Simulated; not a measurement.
# Tl2Au2PSe6, PBEsol: a self-consistent calculation at fixed positions

Program: an electronic-structure code (development build), plane waves with its own PAW datasets. The cell is a crystal's, with a point defect. It was generated, and needn't be a real material.

## Input

Lengths are in Å, energies in eV and positions fractional. Keys for the starting density, mixing and convergence are left out.

```yaml
crystal:
  lattice:
    - [5.774518, 3.295441, -0.102765]
    - [5.983513, -3.652344, -0.07663]
    - [-1.650449, -3.39119, -7.258831]
  atoms:
    - { symbol: Tl, position: [0.057729, 0.283718, 0.783435] }
    - { symbol: Tl, position: [0.959885, 0.696338, 0.238385] }
    - { symbol: Au, position: [0.249562, 0.748909, 0.997771] }
    - { symbol: Au, position: [0.757026, 0.239603, 0.012308] }
    - { symbol: P, position: [0.628841, 0.967436, 0.653415] }
    - { symbol: Se, position: [0.411257, 0.219594, 0.185499] }
    - { symbol: Se, position: [0.581898, 0.754229, 0.808053] }
    - { symbol: Se, position: [0.989525, 0.793652, 0.670815] }
    - { symbol: Se, position: [0.517085, 0.672274, 0.32036] }
    - { symbol: Se, position: [0.995203, 0.199943, 0.308728] }
    - { symbol: Se, position: [0.495386, 0.303898, 0.67041] }
kpoints:
  mp_grid: { grid: [4, 3, 3], shift: [0.5, 0.5, 0.5] }
magnetization:
  spin_polarized: false
scf:
  occupations: { method: methfessel_paxton, width: 0.0141 }
  lower_state_search: "off"
hamiltonian:
  pseudopotentials: { kind: paw }
  xc: pbesol
total_charge: 1
basis:
  ecutwfc: 420
```

## Result

- Free energy: -81896.2057 eV per cell, -7445.1096 eV per atom (its zero depends on the PAW datasets)
- Energy extrapolated to zero smearing: -81896.2057 eV per cell
- Valence electrons: 164
- k-points at the start of the run: 18
- Spin: not polarised

Electrons near each atom are the smooth valence density's integral over a sphere (radii in Å: Tl 1.40, Au 1.40, P 1.39, Se 1.40). The spheres may overlap, only waves up to 11 Å⁻¹ are summed, and the values aren't ionic charges.

| Atom | Electrons |
|---|---|
| Tl 1 | 11.10 |
| Tl 2 | 11.09 |
| Au 3 | 17.76 |
| Au 4 | 17.84 |
| P 5 | 5.21 |
| Se 6 | 14.51 |
| Se 7 | 14.99 |
| Se 8 | 15.20 |
| Se 9 | 14.69 |
| Se 10 | 14.83 |
| Se 11 | 15.09 |

Long-wave Fourier components of the smooth valence density, as its integral over the cell times exp(-iG·r), in electrons:

| h k l | d, Å | Re | Im |
|---|---|---|---|
| 0 0 1 | 7.298 | 20.8 | 1.08 |
| 0 1 0 | 5.886 | -1.23 | -0.01 |
| 1 1 0 | 5.729 | 18.5 | 1.60 |
| 1 0 -1 | 5.584 | 3.27 | -0.16 |
| 0 1 1 | 5.388 | -8.34 | 0.40 |
| 1 0 0 | 5.201 | -5.85 | 3.28 |
| 1 1 -1 | 5.079 | 29.6 | -0.70 |
| 1 1 1 | 4.092 | 5.10 | -7.48 |
| 0 1 -1 | 4.054 | 10.8 | -4.71 |
| 1 0 -2 | 3.930 | 3.39 | -4.55 |
| 0 0 2 | 3.649 | -36.6 | -5.37 |
| 0 1 2 | 3.590 | -10.9 | -4.84 |
| 1 0 1 | 3.549 | -8.76 | -5.31 |
| 1 2 0 | 3.499 | 2.83 | 3.46 |

This state isn't known to be the ground state.
